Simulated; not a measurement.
# RhN2H, revPBE +U with spin-orbit coupling: a self-consistent calculation at fixed positions

Program: an electronic-structure code (development build), plane waves with its own PAW datasets. The cell is a known structure type with other elements put in, at an estimated volume. It was generated, and needn't be a real material.

## Input

Lengths are in Å, energies in eV and positions fractional. Keys for the starting density, mixing and convergence are left out.

```yaml
crystal:
  lattice:
    - [2.99356121, 0.0, 0.0]
    - [-1.49678061, 2.59250207, 0.0]
    - [-1.49678061, 0.86416331, 4.60251405]
  atoms:
    - { symbol: Rh, position: [0.0, 0.0, 0.0], spin: 1, spin_axis: [-0.30445, 0.17577, 0.93617] }
    - { symbol: "N", position: [0.4051, 0.5949, 0.2153] }
    - { symbol: "N", position: [0.5949, 0.4051, 0.7847] }
    - { symbol: H, position: [0.5, 0.5, 0.5] }
kpoints:
  mp_grid: { grid: [7, 7, 4], shift: [0.0, 0.0, 0.5] }
magnetization:
  noncollinear: true
  spin_orbit: true
scf:
  occupations: { method: fermi_dirac }
hamiltonian:
  pseudopotentials: { kind: paw_fr }
  xc: revpbe
  hubbard:
    projectors: all-electron-ortho-atomic
    sites: [{ species: Rh, l: d, u: 3.93, j: 0.66 }]
basis:
  ecutwfc: 420
```

## Result

- Free energy: -7190.8351 eV per cell, -1797.7088 eV per atom (its zero depends on the PAW datasets)
- Energy extrapolated to zero smearing: -7190.7907 eV per cell
- Valence electrons: 28
- k-points at the start of the run: 98
- Spin: spinor wavefunctions, with every site's spin moment under 0.01 μB

Electrons near each atom are the smooth valence density's integral over a sphere (radii in Å: Rh 1.40, N 1.02, H 0.66). The spheres may overlap, only waves up to 11 Å⁻¹ are summed, and the values aren't ionic charges.

| Atom | Electrons |
|---|---|
| Rh 1 | 17.23 |
| N 2 | 4.95 |
| N 3 | 4.95 |
| H 4 | 0.73 |

Eigenvalues of the Hubbard occupation matrices (spin and orbital together):

- Rh 1 4d: 0.56 0.56 0.56 0.56 0.86 0.86 0.91 0.91 0.91 0.91

Long-wave Fourier components of the smooth valence density, as its integral over the cell times exp(-iG·r), in electrons:

| h k l | d, Å | Re | Im |
|---|---|---|---|
| 0 0 1 | 4.603 | 14.7 | 0.00 |
| 0 1 0 | 2.548 | 3.90 | 0.00 |
| 1 -1 -1 | 2.548 | 3.90 | 0.00 |
| 1 0 0 | 2.548 | 3.90 | 0.00 |
| 0 1 1 | 2.427 | 11.1 | 0.00 |
| 1 -1 0 | 2.427 | 11.1 | 0.00 |
| 1 0 -1 | 2.427 | 11.1 | 0.00 |
| 0 0 2 | 2.301 | 3.88 | 0.00 |
| 0 1 -1 | 2.073 | 4.27 | 0.00 |
| 1 -1 -2 | 2.073 | 4.28 | 0.00 |
| 1 0 1 | 2.073 | 4.27 | 0.00 |
| 1 -1 1 | 1.890 | 9.33 | 0.00 |
| 1 0 -2 | 1.890 | 9.33 | 0.00 |
| 0 1 2 | 1.890 | 9.33 | 0.00 |

This state isn't known to be the ground state.
